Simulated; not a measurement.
# Re2O4, r2SCAN: a self-consistent calculation at fixed positions

Program: an electronic-structure code (development build), plane waves with its own PAW datasets. The cell is a known structure type with other elements put in, at an estimated volume. It was generated, and needn't be a real material.

## Input

Lengths are in Å, energies in eV and positions fractional. Keys for the starting density, mixing and convergence are left out.

```yaml
crystal:
  lattice:
    - [4.62306979, 0.0, 0.0]
    - [0.0, 4.62306979, 0.0]
    - [0.0, 0.0, 3.03898268]
  atoms:
    - { symbol: Re, position: [0.0, 0.0, 0.0], spin: 2.0 }
    - { symbol: Re, position: [0.5, 0.5, 0.5], spin: -2.0 }
    - { symbol: O, position: [0.304, 0.304, 0.0] }
    - { symbol: O, position: [0.696, 0.696, 0.0] }
    - { symbol: O, position: [0.804, 0.196, 0.5] }
    - { symbol: O, position: [0.196, 0.804, 0.5] }
kpoints:
  mp_grid: { grid: [4, 4, 6], shift: [0.5, 0.5, 0.0] }
magnetization:
  spin_polarized: true
scf:
  occupations: { method: fermi_dirac, width: 0.033 }
hamiltonian:
  pseudopotentials: { kind: paw }
  xc: r2scan
basis:
  ecutwfc: 500
```

## Result

- Free energy: -24034.1805 eV per cell, -4005.6967 eV per atom (its zero depends on the PAW datasets)
- Energy extrapolated to zero smearing: -24034.1759 eV per cell
- Valence electrons: 54
- k-points at the start of the run: 24
- Spin: collinear
- Total spin moment of the cell: about 0.0 μB

Electrons near each atom are the smooth valence density's integral over a sphere (radii in Å: Re 1.40, O 0.95). The spheres may overlap, only waves up to 11 Å⁻¹ are summed, and the values aren't ionic charges. The spin moments are the program's own, from other spheres that don't overlap.

| Atom | Electrons | Spin moment, μB |
|---|---|---|
| Re 1 | 14.26 | 1.17 |
| Re 2 | 14.26 | -1.17 |
| O 3 | 5.88 | -0.07 |
| O 4 | 5.88 | -0.07 |
| O 5 | 5.88 | 0.07 |
| O 6 | 5.88 | 0.07 |

Long-wave Fourier components of the smooth valence density, as its integral over the cell times exp(-iG·r), in electrons:

| h k l | d, Å | Re | Im |
|---|---|---|---|
| 1 1 0 | 3.269 | 19.6 | 0.00 |
| 1 -1 0 | 3.269 | 19.6 | 0.00 |
| 0 1 1 | 2.539 | 8.19 | 0.00 |
| 0 1 -1 | 2.539 | 8.19 | 0.00 |
| 1 0 1 | 2.539 | 8.19 | 0.00 |
| 1 0 -1 | 2.539 | 8.19 | 0.00 |
| 0 2 0 | 2.312 | 0.62 | 0.00 |
| 2 0 0 | 2.312 | 0.62 | 0.00 |
| 1 1 1 | 2.226 | -12.3 | 0.00 |
| 1 1 -1 | 2.226 | -12.3 | 0.00 |
| 1 -1 1 | 2.226 | 12.3 | 0.00 |
| 1 -1 -1 | 2.226 | 12.3 | 0.00 |
| 1 2 0 | 2.067 | 7.56 | 0.00 |
| 1 -2 0 | 2.067 | -7.56 | 0.00 |

This state isn't known to be the ground state.
